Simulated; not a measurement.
# F8Na2Au2, r2SCAN: a self-consistent calculation at fixed positions

Program: an electronic-structure code (development build), plane waves with its own PAW datasets. The cell is strained, with displaced atoms. It was generated, and needn't be a real material.

## Input

Lengths are in Å, energies in eV and positions fractional. Keys for the starting density, mixing and convergence are left out.

```yaml
crystal:
  lattice:
    - [-0.190487, 5.728974, 0.04978]
    - [5.603924, -0.190487, -0.051555]
    - [2.754663, 2.72295, -5.112831]
  atoms:
    - { symbol: F, position: [0.760215, 0.299138, 0.801563] }
    - { symbol: F, position: [0.277477, 0.44805, 0.744108] }
    - { symbol: F, position: [0.467356, 0.908361, 0.786608] }
    - { symbol: F, position: [0.952964, 0.832732, 0.698991] }
    - { symbol: F, position: [0.648893, 0.539008, 0.27549] }
    - { symbol: F, position: [0.206917, 0.699711, 0.256246] }
    - { symbol: F, position: [0.0477, 0.171485, 0.26214] }
    - { symbol: F, position: [0.52001, 0.056132, 0.25769] }
    - { symbol: Na, position: [0.249391, 0.25769, 0.490373] }
    - { symbol: Na, position: [0.757472, 0.736043, 0.492392] }
    - { symbol: Au, position: [0.512706, 0.000446, 0.995304] }
    - { symbol: Au, position: [0.98472, 0.504319, 0.991579] }
kpoints:
  mp_grid: { grid: [4, 4, 4], shift: [0.5, 0.5, 0.5] }
magnetization:
  spin_polarized: false
scf:
  occupations: { method: fermi_dirac }
  lower_state_search: "off"
hamiltonian:
  pseudopotentials: { kind: paw }
  xc: r2scan
basis:
  ecutwfc: 500
```

## Result

- Free energy: -35778.7892 eV per cell, -2981.5658 eV per atom (its zero depends on the PAW datasets)
- Energy extrapolated to zero smearing: -35778.7704 eV per cell
- Valence electrons: 112
- k-points at the start of the run: 32
- Spin: not polarised

Electrons near each atom are the smooth valence density's integral over a sphere (radii in Å: F 0.96, Na 1.40, Au 1.40). The spheres may overlap, only waves up to 11 Å⁻¹ are summed, and the values aren't ionic charges.

| Atom | Electrons |
|---|---|
| F 1 | 6.96 |
| F 2 | 6.70 |
| F 3 | 6.91 |
| F 4 | 6.67 |
| F 5 | 6.67 |
| F 6 | 6.78 |
| F 7 | 6.65 |
| F 8 | 6.80 |
| Na 9 | 8.36 |
| Na 10 | 8.31 |
| Au 11 | 19.58 |
| Au 12 | 17.68 |

Long-wave Fourier components of the smooth valence density, as the integral over the cell of the density times exp(-iG·r), in electrons:

| h k l | d, Å | Re | Im |
|---|---|---|---|
| 0 0 1 | 5.111 | 14.6 | -0.43 |
| 1 0 0 | 5.027 | -2.83 | 1.19 |
| 1 0 1 | 4.955 | -5.93 | 5.27 |
| 0 1 1 | 4.944 | 0.23 | -3.26 |
| 0 1 0 | 4.871 | 0.36 | 1.09 |
| 1 -1 0 | 4.140 | -20.9 | -0.06 |
| 1 1 1 | 3.871 | -23.5 | -4.49 |
| 1 -1 -1 | 3.257 | -40.4 | 4.02 |
| 1 -1 1 | 3.178 | -44.9 | -1.21 |
| 1 1 2 | 3.087 | -31.8 | -1.84 |
| 1 1 0 | 3.085 | -32.6 | 0.26 |
| 1 0 -1 | 2.949 | -0.49 | 1.42 |
| 0 1 2 | 2.933 | 3.13 | -1.82 |
| 1 0 2 | 2.906 | 0.40 | -0.61 |

This state isn't known to be the ground state.
